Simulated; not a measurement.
# ZnFeBi, r2SCAN: a self-consistent calculation at fixed positions

Program: an electronic-structure code (development build), plane waves with its own PAW datasets. The cell is disordered. It was generated, and needn't be a real material.

## Input

Lengths are in Å, energies in eV and positions fractional. Keys for the starting density, mixing and convergence are left out.

```yaml
crystal:
  lattice:
    - [3.347168, 0.109593, 0.371943]
    - [-0.324571, 3.542331, -0.272812]
    - [0.582167, 0.14477, 4.002314]
  atoms:
    - { symbol: Zn, position: [0.319734, 0.327792, 0.878237] }
    - { symbol: Fe, position: [0.945801, 0.357974, 0.456341] }
    - { symbol: Bi, position: [0.777164, 0.82499, 0.048525] }
kpoints:
  mp_grid: { grid: [6, 5, 5], shift: [0.5, 0.5, 0.5] }
magnetization:
  spin_polarized: false
scf:
  occupations: { method: fermi_dirac }
  lower_state_search: "off"
hamiltonian:
  pseudopotentials: { kind: paw }
  xc: r2scan
basis:
  ecutwfc: 500
```

## Result

- Free energy: -20218.3858 eV per cell, -6739.4619 eV per atom (its zero depends on the PAW datasets)
- Energy extrapolated to zero smearing: -20218.3333 eV per cell
- Valence electrons: 43
- k-points at the start of the run: 75
- Spin: not polarised

Electrons near each atom are the smooth valence density's integral over a sphere (radii in Å: Zn 1.40, Fe 1.40, Bi 1.40). The spheres may overlap, only waves up to 11 Å⁻¹ are summed, and the values aren't ionic charges.

| Atom | Electrons |
|---|---|
| Zn 1 | 12.11 |
| Fe 2 | 15.90 |
| Bi 3 | 13.27 |

Long-wave Fourier components of the smooth valence density, as its integral over the cell times exp(-iG·r), in electrons:

| h k l | d, Å | Re | Im |
|---|---|---|---|
| 0 0 1 | 3.912 | 3.83 | 0.09 |
| 0 1 0 | 3.557 | -7.99 | -9.63 |
| 1 0 0 | 3.255 | 9.03 | 4.50 |
| 1 0 1 | 2.882 | -3.03 | -7.63 |
| 0 1 -1 | 2.683 | 2.37 | 10.6 |
| 0 1 1 | 2.584 | 10.8 | 6.87 |
| 1 -1 0 | 2.470 | 4.78 | 7.53 |
| 1 1 0 | 2.338 | -12.1 | 0.01 |
| 1 -1 1 | 2.328 | 19.9 | 2.61 |
| 1 0 -1 | 2.241 | -16.5 | 2.21 |
| 1 1 1 | 2.160 | -9.07 | 14.2 |
| 0 0 2 | 1.956 | 10.7 | 8.07 |
| 1 -1 -1 | 1.910 | 13.4 | -7.60 |
| 1 0 2 | 1.900 | 13.1 | 6.18 |

This state isn't known to be the ground state.
